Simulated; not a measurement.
# Mg2Sb2Eu, a composed functional: a self-consistent calculation at fixed positions

Program: an electronic-structure code (development build), plane waves with its own PAW datasets. The cell matches entry 7222675 of the Crystallography Open Database, at 0.968 times its volume per atom.

## Input

Lengths are in Å, energies in eV and positions fractional. Keys for the starting density, mixing and convergence are left out.

```yaml
crystal:
  lattice:
    - [4.64498202, 0.0, 0.0]
    - [-2.32249101, 4.02267315, 0.0]
    - [0.0, 0.0, 7.6417127]
  atoms:
    - { symbol: Mg, position: [0.3333, 0.6667, 0.6308] }
    - { symbol: Mg, position: [0.6667, 0.3333, 0.3692] }
    - { symbol: Sb, position: [0.6667, 0.3333, 0.7471] }
    - { symbol: Sb, position: [0.3333, 0.6667, 0.2529] }
    - { symbol: Eu, position: [0.0, 0.0, 0.0] }
kpoints:
  mp_grid: { grid: [5, 5, 3], shift: [0.0, 0.0, 0.5] }
magnetization:
  spin_polarized: false
scf:
  occupations: { method: fermi_dirac }
  lower_state_search: "off"
hamiltonian:
  pseudopotentials: { kind: paw }
  xc: { exchange: b88, correlation: pbe }
basis:
  ecutwfc: 420
```

## Result

- Free energy: -25654.4270 eV per cell, -5130.8854 eV per atom (its zero depends on the PAW datasets)
- Energy extrapolated to zero smearing: -25653.9546 eV per cell
- Valence electrons: 67
- k-points at the start of the run: 24
- Spin: not polarised

Electrons near each atom are the smooth valence density's integral over a sphere (radii in Å: Mg 1.40, Sb 1.40, Eu 1.40). The spheres may overlap, only waves up to 11 Å⁻¹ are summed, and the values aren't ionic charges.

| Atom | Electrons |
|---|---|
| Mg 1 | 8.92 |
| Mg 2 | 8.92 |
| Sb 3 | 13.30 |
| Sb 4 | 13.30 |
| Eu 5 | 14.71 |

Long-wave Fourier components of the smooth valence density, as its integral over the cell times exp(-iG·r), in electrons:

| h k l | d, Å | Re | Im |
|---|---|---|---|
| 0 0 1 | 7.642 | 2.11 | 0.00 |
| 1 0 0 | 4.023 | -6.99 | 0.00 |
| 0 1 0 | 4.023 | -6.99 | 0.00 |
| 1 -1 0 | 4.023 | -7.01 | 0.00 |
| 0 0 2 | 3.821 | -10.9 | 0.00 |
| 0 1 1 | 3.560 | 24.4 | 0.00 |
| 0 1 -1 | 3.560 | 8.33 | 0.00 |
| 1 0 1 | 3.560 | 8.33 | 0.00 |
| 1 0 -1 | 3.560 | 24.4 | 0.00 |
| 1 -1 1 | 3.560 | 24.4 | 0.00 |
| 1 -1 -1 | 3.560 | 8.34 | 0.00 |
| 0 1 2 | 2.770 | 29.0 | 0.00 |
| 0 1 -2 | 2.770 | 6.54 | 0.00 |
| 1 0 2 | 2.770 | 6.54 | 0.00 |

This state isn't known to be the ground state.
